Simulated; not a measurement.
# Zr4Se4, PBE: a self-consistent calculation at fixed positions

Program: an electronic-structure code (development build), plane waves with its own PAW datasets. The system is an isolated atom, molecule or cluster in a periodic box.

## Input

Lengths are in Å, energies in eV and positions fractional. Keys for the starting density, mixing and convergence are left out.

```yaml
crystal:
  lattice:
    - [18.023495, 0.0, 0.0]
    - [0.0, 15.777498, 0.0]
    - [0.0, 0.0, 15.412561]
  atoms:
    - { symbol: Zr, position: [0.496331045, 0.447264064, 0.512918171] }
    - { symbol: Se, position: [0.560868205, 0.410988723, 0.363969101] }
    - { symbol: Se, position: [0.397831964, 0.355550415, 0.558830899] }
    - { symbol: Se, position: [0.457376012, 0.597957979, 0.458052643] }
    - { symbol: Se, position: [0.58500513, 0.446491092, 0.636030899] }
    - { symbol: Zr, position: [0.396310687, 0.644449585, 0.597497121] }
    - { symbol: Zr, position: [0.688756494, 0.543890944, 0.585844865] }
    - { symbol: Zr, position: [0.311243506, 0.357595754, 0.423136607] }
kpoints:
  mp_grid: { grid: [1, 1, 1], shift: [0.0, 0.0, 0.0] }
magnetization:
  spin_polarized: false
scf:
  occupations: { method: cold, width: 0.0801 }
  lower_state_search: "off"
hamiltonian:
  pseudopotentials: { kind: paw }
  xc: pbe
basis:
  ecutwfc: 420
```

## Result

- Free energy: -38601.2128 eV per cell, -4825.1516 eV per atom (its zero depends on the PAW datasets)
- Energy extrapolated to zero smearing: -38601.1867 eV per cell
- Valence electrons: 112
- k-points at the start of the run: 1
- Spin: not polarised

Electrons near each atom are the smooth valence density's integral over a sphere (radii in Å: Zr 1.40, Se 1.40). The spheres may overlap, only waves up to 11 Å⁻¹ are summed, and the values aren't ionic charges.

| Atom | Electrons |
|---|---|
| Zr 1 | 10.14 |
| Se 2 | 14.81 |
| Se 3 | 15.13 |
| Se 4 | 15.02 |
| Se 5 | 15.11 |
| Zr 6 | 9.79 |
| Zr 7 | 9.75 |
| Zr 8 | 9.73 |

Long-wave Fourier components of the smooth valence density, as its integral over the cell times exp(-iG·r), in electrons:

| h k l | d, Å | Re | Im |
|---|---|---|---|
| 1 0 0 | 18.023 | -86.2 | -6.85 |
| 0 1 0 | 15.777 | -87.3 | -17.7 |
| 0 0 1 | 15.413 | -91.7 | 9.55 |
| 1 1 0 | 11.871 | 63.2 | 9.68 |
| 1 -1 0 | 11.871 | 72.7 | -14.6 |
| 1 0 1 | 11.714 | 65.1 | 4.01 |
| 1 0 -1 | 11.714 | 75.9 | 15.7 |
| 0 1 1 | 11.025 | 65.1 | 4.92 |
| 0 1 -1 | 11.025 | 76.6 | 21.5 |
| 1 1 1 | 9.405 | -40.8 | -3.90 |
| 1 1 -1 | 9.405 | -57.9 | -15.7 |
| 1 -1 1 | 9.405 | -57.1 | 10.2 |
| 1 -1 -1 | 9.405 | -64.7 | 3.99 |
| 2 0 0 | 9.012 | 34.5 | 9.06 |

This state isn't known to be the ground state.
